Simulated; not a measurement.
# Ta2O5, a composed functional: a self-consistent calculation at fixed positions

Program: an electronic-structure code (development build), plane waves with its own PAW datasets. The cell is strained, with displaced atoms. It was generated, and needn't be a real material.

## Input

Lengths are in Å, energies in eV and positions fractional. Keys for the starting density, mixing and convergence are left out.

```yaml
crystal:
  lattice:
    - [2.67801529, 2.35767567, -0.08040452]
    - [2.60842694, -2.28029639, -0.00847823]
    - [1.94423529, 0.11218616, -5.7545143]
  atoms:
    - { symbol: Ta, position: [0.22556739, 0.22350525, 0.73057541] }
    - { symbol: Ta, position: [0.78558869, 0.77460066, 0.26563353] }
    - { symbol: O, position: [0.35530095, 0.02211981, 0.06742142] }
    - { symbol: O, position: [0.97641712, 0.65024528, 0.9382752] }
    - { symbol: O, position: [0.7760467, 0.41355496, 0.67390339] }
    - { symbol: O, position: [0.60458905, 0.23226558, 0.3167848] }
    - { symbol: O, position: [0.21457659, 0.80596377, 0.4970319] }
kpoints:
  mp_grid: { grid: [4, 4, 2], shift: [0, 0, 0] }
magnetization:
  spin_polarized: false
scf:
  occupations: { method: fermi_dirac, width: 0.1476 }
hamiltonian:
  pseudopotentials: { kind: paw }
  xc: { preset: r2scan0, exx: 0.093 }
basis:
  ecutwfc: 500
```

## Result

The hybrid ran on the mesh above. Its free energy and density were then corrected to a 5×5×3 mesh, by adding the change that an r2SCAN run showed between the two meshes.

- Free energy: -22729.6791 eV per cell, -3247.0970 eV per atom (its zero depends on the PAW datasets)
- Valence electrons: 56
- k-points at the start of the run: 20
- Spin: not polarised

Electrons near each atom are the smooth valence density's integral over a sphere (radii in Å: Ta 1.40, O 0.95). The spheres may overlap, only waves up to 11 Å⁻¹ are summed, and the values aren't ionic charges.

| Atom | Electrons |
|---|---|
| Ta 1 | 11.69 |
| Ta 2 | 11.99 |
| O 3 | 5.75 |
| O 4 | 5.80 |
| O 5 | 5.99 |
| O 6 | 6.08 |
| O 7 | 5.83 |

Long-wave Fourier components of the smooth valence density, as its integral over the cell times exp(-iG·r), in electrons:

| h k l | d, Å | Re | Im |
|---|---|---|---|
| 0 0 1 | 5.719 | -2.28 | -0.47 |
| 1 0 0 | 3.424 | 2.55 | -0.21 |
| 0 1 0 | 3.362 | 2.30 | 0.53 |
| 1 0 1 | 3.332 | 11.9 | 5.36 |
| 0 1 1 | 3.199 | 11.0 | -5.29 |
| 0 0 2 | 2.860 | -6.76 | -0.66 |
| 0 1 -1 | 2.669 | -6.31 | 7.82 |
| 1 0 -1 | 2.657 | -6.50 | -7.10 |
| 1 1 1 | 2.628 | -2.02 | 0.35 |
| 1 0 2 | 2.532 | -1.68 | -7.94 |
| 1 1 0 | 2.490 | -7.50 | -0.45 |
| 0 1 2 | 2.439 | -1.41 | 7.96 |
| 1 -1 0 | 2.317 | -2.49 | -14.3 |
| 1 1 2 | 2.298 | -3.25 | 0.14 |

This state isn't known to be the ground state.
